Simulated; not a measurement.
# Te4Os2Sc12, r2SCAN: a self-consistent calculation at fixed positions

Program: an electronic-structure code (development build), plane waves with its own PAW datasets. The cell is strained, with displaced atoms. It was generated, and needn't be a real material.

## Input

Lengths are in Å, energies in eV and positions fractional. Keys for the starting density, mixing and convergence are left out.

```yaml
crystal:
  lattice:
    - [7.627955, -0.163685, -0.025678]
    - [-3.968741, 6.615359, 3.855453]
    - [-0.026018, 0.015469, 7.658785]
  atoms:
    - { symbol: Te, position: [0.331602, 0.6619, 0.177835] }
    - { symbol: Te, position: [0.336087, 0.669496, 0.662073] }
    - { symbol: Te, position: [0.667471, 0.329628, 0.338283] }
    - { symbol: Te, position: [0.663603, 0.32551, 0.835954] }
    - { symbol: Os, position: [0.998339, 0.998782, 0.247714] }
    - { symbol: Os, position: [0.002606, 0.006499, 0.745764] }
    - { symbol: Sc, position: [0.610325, 0.995749, 0.249216] }
    - { symbol: Sc, position: [0.61011, 0.998348, 0.755408] }
    - { symbol: Sc, position: [0.383867, 0.383793, 0.057622] }
    - { symbol: Sc, position: [0.390167, 0.378333, 0.560095] }
    - { symbol: Sc, position: [0.000804, 0.621122, 0.442202] }
    - { symbol: Sc, position: [0.00086, 0.612268, 0.942103] }
    - { symbol: Sc, position: [0.241776, 0.003011, 0.001188] }
    - { symbol: Sc, position: [0.233291, 0.996739, 0.496099] }
    - { symbol: Sc, position: [0.762741, 0.768604, 0.11928] }
    - { symbol: Sc, position: [0.762233, 0.763158, 0.618095] }
    - { symbol: Sc, position: [0.997618, 0.239126, 0.375214] }
    - { symbol: Sc, position: [0.999154, 0.237385, 0.884847] }
kpoints:
  mp_grid: { grid: [3, 3, 3], shift: [0.5, 0.5, 0.0] }
magnetization:
  spin_polarized: false
scf:
  occupations: { method: fermi_dirac }
  lower_state_search: "off"
hamiltonian:
  pseudopotentials: { kind: paw }
  xc: r2scan
basis:
  ecutwfc: 500
```

## Result

- Free energy: -76475.7419 eV per cell, -4248.6523 eV per atom (its zero depends on the PAW datasets)
- Energy extrapolated to zero smearing: -76475.4979 eV per cell
- Valence electrons: 228
- k-points at the start of the run: 14
- Spin: not polarised

Electrons near each atom are the smooth valence density's integral over a sphere (radii in Å: Te 1.40, Os 1.40, Sc 1.40). The spheres may overlap, only waves up to 11 Å⁻¹ are summed, and the values aren't ionic charges.

| Atom | Electrons |
|---|---|
| Te 1 | 14.34 |
| Te 2 | 14.34 |
| Te 3 | 14.33 |
| Te 4 | 14.35 |
| Os 5 | 15.15 |
| Os 6 | 15.06 |
| Sc 7 | 9.55 |
| Sc 8 | 9.52 |
| Sc 9 | 9.51 |
| Sc 10 | 9.54 |
| Sc 11 | 9.54 |
| Sc 12 | 9.49 |
| Sc 13 | 9.74 |
| Sc 14 | 9.75 |
| Sc 15 | 9.78 |
| Sc 16 | 9.75 |
| Sc 17 | 9.73 |
| Sc 18 | 9.75 |

Long-wave Fourier components of the smooth valence density, as the integral over the cell of the density times exp(-iG·r), in electrons:

| h k l | d, Å | Re | Im |
|---|---|---|---|
| 1 -1 0 | 6.708 | 12.2 | 0.41 |
| 0 1 1 | 6.615 | 1.85 | -1.75 |
| 0 0 1 | 6.593 | -0.79 | -1.20 |
| 0 1 0 | 6.521 | 14.6 | -0.92 |
| 1 0 0 | 6.461 | 12.3 | -0.27 |
| 1 -1 -1 | 5.421 | -0.94 | 0.99 |
| 1 0 1 | 5.385 | -0.15 | -0.40 |
| 1 -2 -1 | 4.239 | 0.66 | -0.42 |
| 1 -1 1 | 4.210 | 0.96 | 0.84 |
| 1 0 -1 | 4.102 | 0.70 | 1.21 |
| 1 1 1 | 4.097 | -1.82 | -0.05 |
| 1 -2 0 | 3.849 | 35.3 | 6.60 |
| 0 1 2 | 3.829 | 22.2 | -1.36 |
| 2 -1 0 | 3.811 | 33.6 | -6.94 |

This state isn't known to be the ground state.
